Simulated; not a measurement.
# AsN2C3H7, PBE: a self-consistent calculation at fixed positions

Program: an electronic-structure code (development build), plane waves with its own PAW datasets. The system is an isolated atom, molecule or cluster in a periodic box.

## Input

Lengths are in Å, energies in eV and positions fractional. Keys for the starting density, mixing and convergence are left out.

```yaml
crystal:
  lattice:
    - [14.969611, 0.0, 0.0]
    - [0.0, 15.25098, 0.0]
    - [0.0, 0.0, 14.175031]
  atoms:
    - { symbol: As, position: [0.457165266, 0.624436206, 0.570074462] }
    - { symbol: "N", position: [0.513955051, 0.646930104, 0.447061424] }
    - { symbol: "N", position: [0.539904832, 0.560366704, 0.428854651] }
    - { symbol: C, position: [0.483673813, 0.500304828, 0.575975988] }
    - { symbol: C, position: [0.534749454, 0.491137817, 0.489508375] }
    - { symbol: C, position: [0.580432452, 0.404257909, 0.456522689] }
    - { symbol: H, position: [0.353785355, 0.620199706, 0.53177425] }
    - { symbol: H, position: [0.458302236, 0.652741712, 0.408048236] }
    - { symbol: H, position: [0.532157308, 0.493414749, 0.626383247] }
    - { symbol: H, position: [0.429755816, 0.464109191, 0.585980685] }
    - { symbol: H, position: [0.580421486, 0.395720362, 0.373616753] }
    - { symbol: H, position: [0.536776681, 0.347258288, 0.488409835] }
    - { symbol: H, position: [0.646214645, 0.395555263, 0.47519337] }
kpoints:
  mp_grid: { grid: [1, 1, 1], shift: [0.0, 0.0, 0.0] }
magnetization:
  spin_polarized: false
scf:
  occupations: { method: fermi_dirac }
  lower_state_search: "off"
hamiltonian:
  pseudopotentials: { kind: paw }
  xc: pbe
basis:
  ecutwfc: 420
```

## Result

- Free energy: -6485.4147 eV per cell, -498.8781 eV per atom (its zero depends on the PAW datasets)
- Energy extrapolated to zero smearing: -6485.4147 eV per cell
- Valence electrons: 44
- k-points at the start of the run: 1
- Spin: not polarised

Electrons near each atom are the smooth valence density's integral over a sphere (radii in Å: As 1.40, N 1.02, C 1.06, H 0.66). The spheres may overlap, only waves up to 11 Å⁻¹ are summed, and the values aren't ionic charges.

| Atom | Electrons |
|---|---|
| As 1 | 14.44 |
| N 2 | 5.33 |
| N 3 | 5.34 |
| C 4 | 4.82 |
| C 5 | 4.65 |
| C 6 | 4.46 |
| H 7 | 0.65 |
| H 8 | 0.99 |
| H 9 | 0.96 |
| H 10 | 1.00 |
| H 11 | 0.76 |
| H 12 | 0.78 |
| H 13 | 0.95 |

Long-wave Fourier components of the smooth valence density, as its integral over the cell times exp(-iG·r), in electrons:

| h k l | d, Å | Re | Im |
|---|---|---|---|
| 0 1 0 | 15.251 | -34.3 | 13.1 |
| 1 0 0 | 14.970 | -40.8 | 0.40 |
| 0 0 1 | 14.175 | -39.3 | 2.87 |
| 1 1 0 | 10.683 | 36.3 | -13.5 |
| 1 -1 0 | 10.683 | 27.3 | 11.8 |
| 0 1 1 | 10.383 | 27.6 | -13.9 |
| 0 1 -1 | 10.383 | 33.7 | -9.24 |
| 1 0 1 | 10.293 | 40.1 | -3.30 |
| 1 0 -1 | 10.293 | 32.7 | 2.36 |
| 1 1 1 | 8.531 | -32.6 | 15.3 |
| 1 1 -1 | 8.531 | -32.3 | 8.87 |
| 1 -1 1 | 8.531 | -29.8 | -8.99 |
| 1 -1 -1 | 8.531 | -18.8 | -11.8 |
| 0 2 0 | 7.625 | 12.4 | -16.6 |

This state isn't known to be the ground state.
